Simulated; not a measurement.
# Sn2Hf2Pd2, PBE: a self-consistent calculation at fixed positions

Program: an electronic-structure code (development build), plane waves with its own PAW datasets. The cell is strained, with displaced atoms. It was generated, and needn't be a real material.

## Input

Lengths are in Å, energies in eV and positions fractional. Keys for the starting density, mixing and convergence are left out.

```yaml
crystal:
  lattice:
    - [-3.1991, 0.053131, 3.21961]
    - [3.152759, 0.056838, 3.173269]
    - [0.003707, 6.482071, 0.109968]
  atoms:
    - { symbol: Sn, position: [0.951534, 0.024851, 0.505185] }
    - { symbol: Sn, position: [0.531797, 0.54667, 0.003496] }
    - { symbol: Hf, position: [0.015007, 0.998752, 0.990103] }
    - { symbol: Hf, position: [0.523943, 0.505735, 0.467314] }
    - { symbol: Pd, position: [0.967519, 0.498292, 0.237825] }
    - { symbol: Pd, position: [0.489058, 0.001216, 0.720073] }
kpoints:
  mp_grid: { grid: [4, 4, 3], shift: [0.0, 0.5, 0.5] }
magnetization:
  spin_polarized: false
scf:
  occupations: { method: fermi_dirac }
  lower_state_search: "off"
hamiltonian:
  pseudopotentials: { kind: paw }
  xc: pbe
basis:
  ecutwfc: 420
```

## Result

- Free energy: -57439.7425 eV per cell, -9573.2904 eV per atom (its zero depends on the PAW datasets)
- Energy extrapolated to zero smearing: -57439.7351 eV per cell
- Valence electrons: 116
- k-points at the start of the run: 24
- Spin: not polarised

Electrons near each atom are the smooth valence density's integral over a sphere (radii in Å: Sn 1.40, Hf 1.40, Pd 1.40). The spheres may overlap, only waves up to 11 Å⁻¹ are summed, and the values aren't ionic charges.

| Atom | Electrons |
|---|---|
| Sn 1 | 12.48 |
| Sn 2 | 12.44 |
| Hf 3 | 23.84 |
| Hf 4 | 23.97 |
| Pd 5 | 17.68 |
| Pd 6 | 17.57 |

Long-wave Fourier components of the smooth valence density, as the integral over the cell of the density times exp(-iG·r), in electrons:

| h k l | d, Å | Re | Im |
|---|---|---|---|
| 0 0 1 | 6.479 | -1.37 | -3.42 |
| 1 0 0 | 4.538 | -0.42 | 8.53 |
| 0 1 0 | 4.472 | 0.33 | 2.09 |
| 1 0 1 | 3.758 | 27.8 | -26.1 |
| 0 1 1 | 3.724 | 16.6 | 36.1 |
| 1 0 -1 | 3.677 | 18.9 | 15.2 |
| 0 1 -1 | 3.638 | 16.1 | -28.2 |
| 0 0 2 | 3.240 | 28.4 | 2.16 |
| 1 1 0 | 3.195 | 27.6 | -11.0 |
| 1 -1 0 | 3.176 | 27.8 | -2.60 |
| 1 1 1 | 2.905 | -1.49 | -5.67 |
| 1 -1 -1 | 2.853 | 4.09 | -0.21 |
| 1 -1 1 | 2.850 | 0.64 | -4.88 |
| 1 1 -1 | 2.827 | 3.32 | -0.93 |

This state isn't known to be the ground state.
